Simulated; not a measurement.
# Nb2In2O8, a composed functional: a self-consistent calculation at fixed positions

Program: an electronic-structure code (development build), plane waves with its own PAW datasets. The cell is a known structure type with other elements put in, at an estimated volume. It was generated, and needn't be a real material.

## Input

Lengths are in Å, energies in eV and positions fractional. Keys for the starting density, mixing and convergence are left out.

```yaml
crystal:
  lattice:
    - [-3.444279, 3.444279, 3.035173]
    - [3.444279, -3.444279, 3.035173]
    - [3.444279, 3.444279, -3.035173]
  atoms:
    - { symbol: Nb, position: [0.875, 0.125, 0.75] }
    - { symbol: Nb, position: [0.125, 0.875, 0.25] }
    - { symbol: In, position: [0.625, 0.375, 0.25] }
    - { symbol: In, position: [0.375, 0.625, 0.75] }
    - { symbol: O, position: [0.2706, 0.1994, 0.0712] }
    - { symbol: O, position: [0.1994, 0.6282, 0.9288] }
    - { symbol: O, position: [0.6282, 0.1994, 0.4288] }
    - { symbol: O, position: [0.1994, 0.2706, 0.5712] }
    - { symbol: O, position: [0.7294, 0.8006, 0.9288] }
    - { symbol: O, position: [0.8006, 0.7294, 0.4288] }
    - { symbol: O, position: [0.3718, 0.8006, 0.5712] }
    - { symbol: O, position: [0.8006, 0.3718, 0.0712] }
kpoints:
  mp_grid: { grid: [4, 4, 4], shift: [0.0, 0.0, 0.0] }
magnetization:
  spin_polarized: false
scf:
  occupations: { method: fermi_dirac }
  lower_state_search: "off"
hamiltonian:
  pseudopotentials: { kind: paw }
  xc: { exchange: { pbe: 0.3, b88: 0.7 }, correlation: pbe }
basis:
  ecutwfc: 420
```

## Result

- Free energy: -24870.2246 eV per cell, -2072.5187 eV per atom (its zero depends on the PAW datasets)
- Energy extrapolated to zero smearing: -24870.2239 eV per cell
- Valence electrons: 100
- k-points at the start of the run: 13
- Spin: not polarised

Electrons near each atom are the smooth valence density's integral over a sphere (radii in Å: Nb 1.40, In 1.40, O 0.95). The spheres may overlap, only waves up to 11 Å⁻¹ are summed, and the values aren't ionic charges.

| Atom | Electrons |
|---|---|
| Nb 1 | 10.87 |
| Nb 2 | 10.87 |
| In 3 | 15.88 |
| In 4 | 15.88 |
| O 5 | 5.94 |
| O 6 | 5.94 |
| O 7 | 5.94 |
| O 8 | 5.94 |
| O 9 | 5.94 |
| O 10 | 5.94 |
| O 11 | 5.94 |
| O 12 | 5.94 |

Long-wave Fourier components of the smooth valence density, as its integral over the cell times exp(-iG·r), in electrons:

| h k l | d, Å | Re | Im |
|---|---|---|---|
| 1 0 -1 | 4.554 | -2.96 | 0.00 |
| 0 1 0 | 4.554 | -2.96 | 0.00 |
| 0 1 -1 | 4.554 | 2.96 | 0.00 |
| 1 0 0 | 4.554 | -2.96 | 0.00 |
| 1 -1 -1 | 3.444 | 38.8 | 0.00 |
| 1 -1 1 | 3.444 | -38.8 | 0.00 |
| 2 -1 -1 | 2.747 | -11.8 | 0.00 |
| 0 1 1 | 2.747 | -11.8 | 0.00 |
| 0 1 -2 | 2.747 | 11.8 | 0.00 |
| 1 0 1 | 2.747 | 11.8 | 0.00 |
| 1 0 -2 | 2.747 | 11.8 | 0.00 |
| 1 -2 0 | 2.747 | 11.8 | 0.00 |
| 1 -2 1 | 2.747 | 11.8 | 0.00 |
| 2 -1 0 | 2.747 | 11.8 | 0.00 |

This state isn't known to be the ground state.
